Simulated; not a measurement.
# Rh4Lu2, a composed functional: a self-consistent calculation at fixed positions

Program: an electronic-structure code (development build), plane waves with its own PAW datasets. The cell is a known structure type with other elements put in, at an estimated volume. It was generated, and needn't be a real material.

## Input

Lengths are in Å, energies in eV and positions fractional. Keys for the starting density, mixing and convergence are left out.

```yaml
crystal:
  lattice:
    - [0.0, 3.690961, 3.690961]
    - [3.690961, 0.0, 3.690961]
    - [3.690961, 3.690961, 0.0]
  atoms:
    - { symbol: Rh, position: [0.625, 0.625, 0.625] }
    - { symbol: Rh, position: [0.125, 0.625, 0.625] }
    - { symbol: Rh, position: [0.625, 0.625, 0.125] }
    - { symbol: Rh, position: [0.625, 0.125, 0.625] }
    - { symbol: Lu, position: [0.0, 0.0, 0.0] }
    - { symbol: Lu, position: [0.25, 0.25, 0.25] }
kpoints:
  mp_grid: { grid: [3, 3, 3], shift: [0, 0, 0] }
magnetization:
  spin_polarized: false
scf:
  occupations: { method: fermi_dirac, width: 0.1246 }
hamiltonian:
  pseudopotentials: { kind: paw }
  xc: { preset: r2scan0, exx: 0.29 }
basis:
  ecutwfc: 500
```

## Result

The hybrid ran on the mesh above. Its free energy and density were then corrected to a 4×4×4 mesh, by adding the change that an r2SCAN run showed between the two meshes.

- Free energy: -55135.0339 eV per cell, -9189.1723 eV per atom (its zero depends on the PAW datasets)
- Valence electrons: 118
- k-points at the start of the run: 4
- Spin: not polarised

Electrons near each atom are the smooth valence density's integral over a sphere (radii in Å: Rh 1.40, Lu 1.40). The spheres may overlap, only waves up to 11 Å⁻¹ are summed, and the values aren't ionic charges.

| Atom | Electrons |
|---|---|
| Rh 1 | 16.57 |
| Rh 2 | 16.57 |
| Rh 3 | 16.57 |
| Rh 4 | 16.57 |
| Lu 5 | 22.87 |
| Lu 6 | 22.87 |

Long-wave Fourier components of the smooth valence density, as the integral over the cell of the density times exp(-iG·r), in electrons:

| h k l | d, Å | Re | Im |
|---|---|---|---|
| 0 0 1 | 4.262 | 1.20 | -1.20 |
| 0 1 0 | 4.262 | 1.20 | -1.20 |
| 1 0 0 | 4.262 | 1.20 | -1.20 |
| 1 1 1 | 4.262 | 1.20 | 1.20 |
| 0 1 -1 | 2.610 | 31.3 | 0.00 |
| 1 0 -1 | 2.610 | 31.3 | 0.00 |
| 1 1 2 | 2.610 | 31.3 | 0.00 |
| 1 -1 0 | 2.610 | 31.3 | 0.00 |
| 1 2 1 | 2.610 | 31.3 | 0.00 |
| 2 1 1 | 2.610 | 31.3 | 0.00 |
| 0 1 2 | 2.226 | 24.9 | 24.9 |
| 0 2 1 | 2.226 | 24.9 | 24.9 |
| 1 0 2 | 2.226 | 24.9 | 24.9 |
| 1 1 -1 | 2.226 | 24.9 | -24.9 |

This state isn't known to be the ground state.
